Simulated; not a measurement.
# F2Eu2, a composed functional: a self-consistent calculation at fixed positions

Program: an electronic-structure code (development build), plane waves with its own PAW datasets. The cell is a known structure type with other elements put in, then strained and with its atoms displaced. It was generated, and needn't be a real material.

## Input

Lengths are in Å, energies in eV and positions fractional. Keys for the starting density, mixing and convergence are left out.

```yaml
crystal:
  lattice:
    - [-2.577847, 3.253838, 3.72167]
    - [5.046014, -0.001599, -0.072285]
    - [2.575732, 3.29416, -3.758937]
  atoms:
    - { symbol: F, position: [0.110204, 0.002103, 0.137355] }
    - { symbol: F, position: [0.856899, 0.013368, 0.922819] }
    - { symbol: Eu, position: [0.756206, 0.28449, 0.247188] }
    - { symbol: Eu, position: [0.210113, 0.753534, 0.704879] }
kpoints:
  mp_grid: { grid: [4, 5, 4], shift: [0.5, 0.0, 0.0] }
magnetization:
  spin_polarized: false
scf:
  occupations: { method: fermi_dirac, width: 0.021 }
  lower_state_search: "off"
hamiltonian:
  pseudopotentials: { kind: paw }
  xc: { exchange: { slater: 0.37, rpbe: 0.63 }, correlation: pbe }
basis:
  ecutwfc: 420
```

## Result

- Free energy: -18927.5781 eV per cell, -4731.8945 eV per atom (its zero depends on the PAW datasets)
- Energy extrapolated to zero smearing: -18927.4547 eV per cell
- Valence electrons: 48
- k-points at the start of the run: 40
- Spin: not polarised

Electrons near each atom are the smooth valence density's integral over a sphere (radii in Å: F 0.96, Eu 1.40). The spheres may overlap, only waves up to 11 Å⁻¹ are summed, and the values aren't ionic charges.

| Atom | Electrons |
|---|---|
| F 1 | 6.69 |
| F 2 | 6.68 |
| Eu 3 | 14.64 |
| Eu 4 | 14.65 |

Long-wave Fourier components of the smooth valence density, as its integral over the cell times exp(-iG·r), in electrons:

| h k l | d, Å | Re | Im |
|---|---|---|---|
| 0 0 1 | 4.933 | 6.24 | -2.37 |
| 1 0 0 | 4.878 | 12.6 | 1.33 |
| 1 -1 -1 | 4.226 | 13.6 | 4.22 |
| 0 1 0 | 4.114 | 9.90 | -0.32 |
| 1 -1 0 | 3.998 | -14.9 | -4.02 |
| 0 1 1 | 3.994 | -13.5 | -3.03 |
| 1 0 -1 | 3.703 | -11.0 | 4.47 |
| 1 0 1 | 3.274 | 20.3 | 5.01 |
| 1 -1 -2 | 2.757 | 25.3 | 3.25 |
| 2 -1 -1 | 2.738 | 22.9 | 5.73 |
| 0 1 -1 | 2.695 | 24.6 | -3.60 |
| 1 1 0 | 2.676 | 24.3 | 0.17 |
| 0 1 2 | 2.595 | 8.10 | 0.09 |
| 2 -1 0 | 2.581 | -3.78 | -1.23 |

This state isn't known to be the ground state.
